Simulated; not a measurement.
# N8K4W2, PBEsol: a self-consistent calculation at fixed positions

Program: an electronic-structure code (development build), plane waves with its own PAW datasets. The cell is a known structure type with other elements put in, at an estimated volume. It was generated, and needn't be a real material.

## Input

Lengths are in Å, energies in eV and positions fractional. Keys for the starting density, mixing and convergence are left out.

```yaml
crystal:
  lattice:
    - [0.0, 6.113694, 0.0]
    - [6.2455, -3.056847, 0.0]
    - [3.327532, 0.0, -6.87721]
  atoms:
    - { symbol: "N", position: [0.084, 0.168, 0.649] }
    - { symbol: "N", position: [0.916, 0.832, 0.351] }
    - { symbol: K, position: [0.517, 0.034, 0.757] }
    - { symbol: K, position: [0.483, 0.966, 0.243] }
    - { symbol: "N", position: [0.38, 0.282, 0.926] }
    - { symbol: "N", position: [0.098, 0.718, 0.074] }
    - { symbol: "N", position: [0.62, 0.718, 0.074] }
    - { symbol: "N", position: [0.902, 0.282, 0.926] }
    - { symbol: "N", position: [0.336, 0.672, 0.623] }
    - { symbol: "N", position: [0.664, 0.328, 0.377] }
    - { symbol: W, position: [0.175, 0.35, 0.773] }
    - { symbol: W, position: [0.825, 0.65, 0.227] }
    - { symbol: K, position: [0.846, 0.692, 0.738] }
    - { symbol: K, position: [0.154, 0.308, 0.262] }
kpoints:
  mp_grid: { grid: [4, 3, 3], shift: [0.5, 0.0, 0.0] }
magnetization:
  spin_polarized: false
scf:
  occupations: { method: cold, width: 0.0246 }
  lower_state_search: "off"
hamiltonian:
  pseudopotentials: { kind: paw }
  xc: pbesol
basis:
  ecutwfc: 420
```

## Result

- Free energy: -29595.5088 eV per cell, -2113.9649 eV per atom (its zero depends on the PAW datasets)
- Energy extrapolated to zero smearing: -29595.5082 eV per cell
- Valence electrons: 104
- k-points at the start of the run: 18
- Spin: not polarised

Electrons near each atom are the smooth valence density's integral over a sphere (radii in Å: N 1.02, K 1.40, W 1.40). The spheres may overlap, only waves up to 11 Å⁻¹ are summed, and the values aren't ionic charges.

| Atom | Electrons |
|---|---|
| N 1 | 4.81 |
| N 2 | 4.81 |
| K 3 | 7.87 |
| K 4 | 7.87 |
| N 5 | 4.73 |
| N 6 | 4.73 |
| N 7 | 4.73 |
| N 8 | 4.73 |
| N 9 | 4.70 |
| N 10 | 4.70 |
| W 11 | 14.23 |
| W 12 | 14.23 |
| K 13 | 7.87 |
| K 14 | 7.87 |

Long-wave Fourier components of the smooth valence density, as its integral over the cell times exp(-iG·r), in electrons:

| h k l | d, Å | Re | Im |
|---|---|---|---|
| 0 0 1 | 6.877 | 7.51 | 0.00 |
| 0 1 1 | 5.749 | 12.5 | 0.00 |
| 0 1 0 | 5.622 | -7.43 | 0.00 |
| 1 0 0 | 5.371 | 7.74 | 0.00 |
| 1 -1 0 | 5.371 | 7.74 | 0.00 |
| 1 0 1 | 4.738 | 14.3 | 0.00 |
| 1 -1 -1 | 4.738 | 14.3 | 0.00 |
| 1 0 -1 | 3.861 | -13.7 | 0.00 |
| 1 -1 1 | 3.861 | -13.7 | 0.00 |
| 0 1 2 | 3.749 | 18.3 | 0.00 |
| 0 1 -1 | 3.644 | -16.1 | 0.00 |
| 0 0 2 | 3.439 | -31.3 | 0.00 |
| 1 1 1 | 3.424 | -10.3 | 0.00 |
| 1 -2 -1 | 3.424 | -10.3 | 0.00 |

This state isn't known to be the ground state.
